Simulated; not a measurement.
# Cr2O4, PBE +U: a self-consistent calculation at fixed positions

Program: an electronic-structure code (development build), plane waves with its own PAW datasets. The cell is a known structure type with other elements put in, at an estimated volume. It was generated, and needn't be a real material.

## Input

Lengths are in Å, energies in eV and positions fractional. Keys for the starting density, mixing and convergence are left out.

```yaml
crystal:
  lattice:
    - [4.39453069, 0.0, 0.0]
    - [0.0, 4.39453069, 0.0]
    - [0.0, 0.0, 2.88875212]
  atoms:
    - { symbol: Cr, position: [0.0, 0.0, 0.0], spin: 3.08 }
    - { symbol: Cr, position: [0.5, 0.5, 0.5], spin: -3.08 }
    - { symbol: O, position: [0.304, 0.304, 0.0], spin: 0.6 }
    - { symbol: O, position: [0.696, 0.696, 0.0], spin: 0.6 }
    - { symbol: O, position: [0.804, 0.196, 0.5], spin: 0.6 }
    - { symbol: O, position: [0.196, 0.804, 0.5], spin: 0.6 }
kpoints:
  mp_grid: { grid: [4, 4, 6], shift: [0.0, 0.0, 0.5] }
magnetization:
  spin_polarized: true
scf:
  occupations: { method: gaussian, width: 0.0361 }
hamiltonian:
  pseudopotentials: { kind: paw }
  xc: pbe
  hubbard:
    projectors: all-electron-ortho-atomic
    sites: [{ species: Cr, l: d, u_eff: 6.66 }]
basis:
  ecutwfc: 420
```

## Result

- Free energy: -9016.3626 eV per cell, -1502.7271 eV per atom (its zero depends on the PAW datasets)
- Valence electrons: 52
- Spin: collinear
- Total spin moment of the cell: about -4.0 μB

Electrons near each atom are the smooth valence density's integral over a sphere (radii in Å: Cr 1.40, O 0.95). The spheres may overlap, only waves up to 11 Å⁻¹ are summed, and the values aren't ionic charges. The spin moments are the program's own, from other spheres that don't overlap.

| Atom | Electrons | Spin moment, μB |
|---|---|---|
| Cr 1 | 14.88 | -2.19 |
| Cr 2 | 14.88 | -2.19 |
| O 3 | 5.77 | 0.34 |
| O 4 | 5.77 | 0.34 |
| O 5 | 5.77 | 0.34 |
| O 6 | 5.77 | 0.34 |

Long-wave Fourier components of the smooth valence density, as its integral over the cell times exp(-iG·r), in electrons:

| h k l | d, Å | Re | Im |
|---|---|---|---|
| 1 1 0 | 3.107 | 20.8 | 0.00 |
| 1 -1 0 | 3.107 | 20.8 | 0.00 |
| 0 1 1 | 2.414 | 10.7 | 0.00 |
| 0 1 -1 | 2.414 | 10.7 | 0.00 |
| 1 0 1 | 2.414 | 10.7 | 0.00 |
| 1 0 -1 | 2.414 | 10.7 | 0.00 |
| 0 2 0 | 2.197 | 3.88 | 0.00 |
| 2 0 0 | 2.197 | 3.88 | 0.00 |
| 1 1 1 | 2.116 | -11.6 | 0.00 |
| 1 1 -1 | 2.116 | -11.6 | 0.00 |
| 1 -1 1 | 2.116 | 11.6 | 0.00 |
| 1 -1 -1 | 2.116 | 11.6 | 0.00 |
| 1 2 0 | 1.965 | 7.05 | 0.00 |
| 1 -2 0 | 1.965 | -7.05 | 0.00 |

This state isn't known to be the ground state.
